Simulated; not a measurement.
# Ca2F10Al2, r2SCAN: a self-consistent calculation at fixed positions

Program: an electronic-structure code (development build), plane waves with its own PAW datasets. The cell is a crystal's, with a point defect. It was generated, and needn't be a real material.

## Input

Lengths are in Å, energies in eV and positions fractional. Keys for the starting density, mixing and convergence are left out.

```yaml
crystal:
  lattice:
    - [4.140069, 3.116125, -0.048572]
    - [4.181256, -3.172928, 0.007364]
    - [3.00248, 0.038678, -6.385081]
  atoms:
    - { symbol: Ca, position: [0.541569, 0.52059, 0.731534] }
    - { symbol: Ca, position: [0.425893, 0.49917, 0.252044] }
    - { symbol: F, position: [0.992156, 0.948355, 0.016747] }
    - { symbol: Al, position: [0.020318, 0.002101, 0.505925] }
    - { symbol: Al, position: [0.935697, 0.05754, 0.775946] }
    - { symbol: F, position: [0.022408, 0.952874, 0.220891] }
    - { symbol: F, position: [0.751577, 0.274247, 0.041091] }
    - { symbol: F, position: [0.678303, 0.336848, 0.476335] }
    - { symbol: F, position: [0.288379, 0.729825, 0.936632] }
    - { symbol: F, position: [0.285746, 0.707125, 0.530102] }
    - { symbol: F, position: [0.789345, 0.797595, 0.099061] }
    - { symbol: F, position: [0.160658, 0.255817, 0.392218] }
    - { symbol: F, position: [0.267129, 0.13203, 0.895263] }
    - { symbol: F, position: [0.836195, 0.727641, 0.589947] }
kpoints:
  mp_grid: { grid: [4, 4, 3], shift: [0.5, 0.0, 0.0] }
magnetization:
  spin_polarized: false
scf:
  occupations: { method: gaussian, width: 0.0166 }
  lower_state_search: "off"
hamiltonian:
  pseudopotentials: { kind: paw }
  xc: r2scan
basis:
  ecutwfc: 500
```

## Result

- Free energy: -12814.4126 eV per cell, -915.3152 eV per atom (its zero depends on the PAW datasets)
- Energy extrapolated to zero smearing: -12814.4126 eV per cell
- Valence electrons: 96
- k-points at the start of the run: 24
- Spin: not polarised

Electrons near each atom are the smooth valence density's integral over a sphere (radii in Å: Ca 1.40, F 0.96, Al 1.40). The spheres may overlap, only waves up to 11 Å⁻¹ are summed, and the values aren't ionic charges.

| Atom | Electrons |
|---|---|
| Ca 1 | 9.23 |
| Ca 2 | 8.81 |
| F 3 | 7.23 |
| Al 4 | 5.37 |
| Al 5 | 3.04 |
| F 6 | 6.91 |
| F 7 | 6.77 |
| F 8 | 6.79 |
| F 9 | 6.88 |
| F 10 | 6.85 |
| F 11 | 6.90 |
| F 12 | 6.95 |
| F 13 | 6.70 |
| F 14 | 6.87 |

Long-wave Fourier components of the smooth valence density, as the integral over the cell of the density times exp(-iG·r), in electrons:

| h k l | d, Å | Re | Im |
|---|---|---|---|
| 0 0 1 | 6.369 | 4.27 | -4.51 |
| 0 1 0 | 4.870 | -2.08 | 6.16 |
| 1 0 0 | 4.775 | 3.13 | -2.17 |
| 1 0 1 | 4.489 | 5.64 | -7.97 |
| 0 1 1 | 4.483 | 10.0 | -2.08 |
| 1 1 1 | 4.097 | 12.7 | -2.57 |
| 1 1 0 | 3.756 | 28.8 | 0.23 |
| 0 1 -1 | 3.453 | 19.9 | 5.79 |
| 1 0 -1 | 3.383 | 3.64 | 8.25 |
| 1 1 2 | 3.202 | 13.7 | -4.12 |
| 0 0 2 | 3.185 | 14.7 | -2.90 |
| 1 -1 0 | 3.144 | 21.7 | -6.87 |
| 1 0 2 | 3.091 | 31.0 | -0.72 |
| 0 1 2 | 3.062 | 23.6 | 1.11 |

This state isn't known to be the ground state.
